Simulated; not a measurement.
# Cd2Cr4O8, PBE +U: a self-consistent calculation at fixed positions

Program: an electronic-structure code (development build), plane waves with its own PAW datasets. The cell is strained, with displaced atoms. It was generated, and needn't be a real material.

## Input

Lengths are in Å, energies in eV and positions fractional. Keys for the starting density, mixing and convergence are left out.

```yaml
crystal:
  lattice:
    - [0.002319, 4.310482, 4.543327]
    - [4.265386, 0.064876, 4.48077]
    - [4.278684, 4.261222, 0.051578]
  atoms:
    - { symbol: Cd, position: [0.995723, 0.007367, 0.001381] }
    - { symbol: Cd, position: [0.257129, 0.238644, 0.25242] }
    - { symbol: Cr, position: [0.623072, 0.625784, 0.628191] }
    - { symbol: Cr, position: [0.121385, 0.626527, 0.627994] }
    - { symbol: Cr, position: [0.625057, 0.626084, 0.122958] }
    - { symbol: Cr, position: [0.631484, 0.121766, 0.627201] }
    - { symbol: O, position: [0.378306, 0.394619, 0.383016] }
    - { symbol: O, position: [0.398735, 0.861909, 0.856281] }
    - { symbol: O, position: [0.386137, 0.386805, 0.842535] }
    - { symbol: O, position: [0.867941, 0.40374, 0.86455] }
    - { symbol: O, position: [0.845666, 0.382486, 0.391221] }
    - { symbol: O, position: [0.869422, 0.864739, 0.863766] }
    - { symbol: O, position: [0.38682, 0.846095, 0.381493] }
    - { symbol: O, position: [0.865772, 0.862109, 0.402529] }
kpoints:
  mp_grid: { grid: [4, 4, 4], shift: [0.5, 0.0, 0.0] }
magnetization:
  spin_polarized: true
scf:
  occupations: { method: fermi_dirac, width: 0.1275 }
hamiltonian:
  pseudopotentials: { kind: paw }
  xc: pbe
  hubbard:
    projectors: all-electron-ortho-atomic
    sites: [{ species: Cr, l: d, u_eff: 1.85 }]
basis:
  ecutwfc: 420
```

## Result

- Free energy: -34557.3995 eV per cell, -2468.3857 eV per atom (its zero depends on the PAW datasets)
- Energy extrapolated to zero smearing: -34557.3992 eV per cell
- Valence electrons: 144
- k-points at the start of the run: 32
- Spin: collinear
- Total spin moment of the cell: about 0.0 μB

Electrons near each atom are the smooth valence density's integral over a sphere (radii in Å: Cd 1.40, Cr 1.40, O 0.95). The spheres may overlap, only waves up to 11 Å⁻¹ are summed, and the values aren't ionic charges. The spin moments are the program's own, from other spheres that don't overlap.

| Atom | Electrons | Spin moment, μB |
|---|---|---|
| Cd 1 | 19.33 | 0.00 |
| Cd 2 | 19.27 | 0.00 |
| Cr 3 | 13.59 | 2.44 |
| Cr 4 | 13.55 | -2.48 |
| Cr 5 | 13.45 | -2.51 |
| Cr 6 | 13.47 | 2.48 |
| O 7 | 5.69 | 0.01 |
| O 8 | 5.71 | -0.01 |
| O 9 | 5.71 | -0.02 |
| O 10 | 5.74 | 0.02 |
| O 11 | 5.69 | -0.01 |
| O 12 | 5.72 | 0.02 |
| O 13 | 5.74 | 0.02 |
| O 14 | 5.72 | -0.02 |

Long-wave Fourier components of the smooth valence density, as the integral over the cell of the density times exp(-iG·r), in electrons:

| h k l | d, Å | Re | Im |
|---|---|---|---|
| 1 1 1 | 5.048 | -2.21 | -2.11 |
| 1 0 0 | 5.044 | -2.41 | 2.93 |
| 0 0 1 | 4.971 | -2.53 | 3.11 |
| 0 1 0 | 4.950 | -1.28 | 2.42 |
| 1 1 0 | 4.485 | 0.57 | -0.79 |
| 0 1 1 | 4.271 | -0.46 | -1.90 |
| 1 0 1 | 4.252 | -0.64 | 1.25 |
| 2 1 1 | 3.127 | 27.9 | -1.91 |
| 1 0 -1 | 3.097 | 28.1 | -0.31 |
| 1 2 1 | 3.089 | 27.9 | 1.35 |
| 0 1 -1 | 3.046 | 27.7 | 0.70 |
| 1 1 2 | 3.019 | 27.4 | -0.77 |
| 1 -1 0 | 3.008 | 27.3 | 0.30 |
| 2 1 0 | 2.700 | 23.3 | 24.7 |

This state isn't known to be the ground state.
